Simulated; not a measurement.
# DyB2Os3, PBE: a self-consistent calculation at fixed positions

Program: an electronic-structure code (development build), plane waves with its own PAW datasets. The cell is a known structure type with other elements put in, then strained and with its atoms displaced. It was generated, and needn't be a real material.

## Input

Lengths are in Å, energies in eV and positions fractional. Keys for the starting density, mixing and convergence are left out.

```yaml
crystal:
  lattice:
    - [2.46218, 4.402067, 0.074801]
    - [-2.505068, 4.426828, -0.01099]
    - [0.051894, 0.022285, 3.177854]
  atoms:
    - { symbol: Dy, position: [0.980166, 0.006691, 0.978721] }
    - { symbol: B, position: [0.329094, 0.340406, 0.993346] }
    - { symbol: B, position: [0.667065, 0.649335, 0.012494] }
    - { symbol: Os, position: [0.521709, 0.497615, 0.480668] }
    - { symbol: Os, position: [0.517645, 0.985618, 0.501599] }
    - { symbol: Os, position: [0.980647, 0.502421, 0.49678] }
kpoints:
  mp_grid: { grid: [4, 4, 6], shift: [0.5, 0.5, 0.5] }
magnetization:
  spin_polarized: false
scf:
  occupations: { method: fermi_dirac }
  lower_state_search: "off"
hamiltonian:
  pseudopotentials: { kind: paw }
  xc: pbe
basis:
  ecutwfc: 420
```

## Result

- Free energy: -45065.5163 eV per cell, -7510.9194 eV per atom (its zero depends on the PAW datasets)
- Energy extrapolated to zero smearing: -45065.1643 eV per cell
- Valence electrons: 74
- k-points at the start of the run: 48
- Spin: not polarised

Electrons near each atom are the smooth valence density's integral over a sphere (radii in Å: Dy 1.40, B 1.15, Os 1.40). The spheres may overlap, only waves up to 11 Å⁻¹ are summed, and the values aren't ionic charges.

| Atom | Electrons |
|---|---|
| Dy 1 | 18.32 |
| B 2 | 3.39 |
| B 3 | 3.90 |
| Os 4 | 15.88 |
| Os 5 | 15.73 |
| Os 6 | 15.91 |

Long-wave Fourier components of the smooth valence density, as its integral over the cell times exp(-iG·r), in electrons:

| h k l | d, Å | Re | Im |
|---|---|---|---|
| 1 1 0 | 4.414 | 1.74 | -1.32 |
| 0 1 0 | 4.346 | 1.25 | 0.37 |
| 1 0 0 | 4.309 | 1.62 | 6.39 |
| 0 0 1 | 3.176 | -12.6 | 0.42 |
| 1 0 1 | 2.602 | 17.7 | 0.75 |
| 1 1 1 | 2.596 | 17.5 | 3.13 |
| 0 1 -1 | 2.592 | 17.4 | -3.95 |
| 1 1 -1 | 2.561 | 18.0 | 1.80 |
| 1 2 0 | 2.543 | 5.54 | 1.60 |
| 0 1 1 | 2.538 | 17.3 | 1.48 |
| 2 1 0 | 2.520 | 5.63 | 1.65 |
| 1 0 -1 | 2.513 | 16.9 | -3.56 |
| 1 -1 0 | 2.482 | 5.40 | 1.10 |
| 2 2 0 | 2.207 | 26.4 | 1.05 |

This state isn't known to be the ground state.
